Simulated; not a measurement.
# CuCrS2, a composed functional: a self-consistent calculation at fixed positions

Program: an electronic-structure code (development build), plane waves with its own PAW datasets. The cell is strained, with displaced atoms. It was generated, and needn't be a real material.

## Input

Lengths are in Å, energies in eV and positions fractional. Keys for the starting density, mixing and convergence are left out.

```yaml
crystal:
  lattice:
    - [3.494824, -0.041509, -0.026454]
    - [-1.78336, 3.082383, 0.002097]
    - [-0.023394, -2.064091, 6.298598]
  atoms:
    - { symbol: Cu, position: [0.143415, 0.29474, 0.444123], spin: 1.0 }
    - { symbol: Cr, position: [0.935153, 0.905757, 0.984787], spin: -3.0 }
    - { symbol: S, position: [0.303671, 0.491762, 0.731861] }
    - { symbol: S, position: [0.806616, 0.590812, 0.278643] }
kpoints:
  mp_grid: { grid: [4, 4, 2], shift: [0, 0, 0] }
magnetization:
  spin_polarized: true
scf:
  occupations: { method: fermi_dirac, width: 0.0315 }
hamiltonian:
  pseudopotentials: { kind: paw }
  xc:
    exchange: pbe
    correlation: pbe
    exx: { coeff: 0.157, omega: 0.234 }
basis:
  ecutwfc: 420
```

## Result

The hybrid ran on the mesh above. Its free energy and density were then corrected to a 6×6×3 mesh, by adding the change that a PBE run showed between the two meshes.

- Free energy: -11806.3994 eV per cell, -2951.5999 eV per atom (its zero depends on the PAW datasets)
- Valence electrons: 45
- k-points at the start of the run: 20
- Spin: collinear
- Total spin moment of the cell: about -3.0 μB

Electrons near each atom are the smooth valence density's integral over a sphere (radii in Å: Cu 1.40, Cr 1.40, S 1.32). The spheres may overlap, only waves up to 11 Å⁻¹ are summed, and the values aren't ionic charges. The spin moments are the program's own, from other spheres that don't overlap.

| Atom | Electrons | Spin moment, μB |
|---|---|---|
| Cu 1 | 19.56 | 0.15 |
| Cr 2 | 13.01 | -3.06 |
| S 3 | 5.95 | 0.14 |
| S 4 | 5.57 | 0.11 |

Long-wave Fourier components of the smooth valence density, as the integral over the cell of the density times exp(-iG·r), in electrons:

| h k l | d, Å | Re | Im |
|---|---|---|---|
| 0 0 1 | 6.290 | -5.66 | -4.81 |
| 0 0 2 | 3.145 | 15.3 | 11.8 |
| 1 -1 0 | 3.031 | 19.3 | 10.0 |
| 0 1 -1 | 3.025 | 16.0 | 16.5 |
| 1 0 0 | 2.959 | 17.5 | -7.66 |
| 1 -1 1 | 2.908 | 0.41 | -14.1 |
| 0 1 0 | 2.905 | -0.98 | -7.38 |
| 1 0 -1 | 2.876 | -0.43 | 17.9 |
| 1 -1 -1 | 2.582 | 0.42 | -10.2 |
| 0 1 -2 | 2.577 | 0.25 | -4.99 |
| 1 0 1 | 2.515 | -0.84 | 9.65 |
| 1 0 -2 | 2.370 | 8.09 | -11.3 |
| 0 1 1 | 2.369 | 6.39 | 17.5 |
| 1 -1 2 | 2.369 | 6.77 | 12.9 |

This state isn't known to be the ground state. The atoms' spin moments are those before the correction to the finer mesh. A hybrid can settle in a wrong state on a partly filled d or f shell, so these values are doubtful.
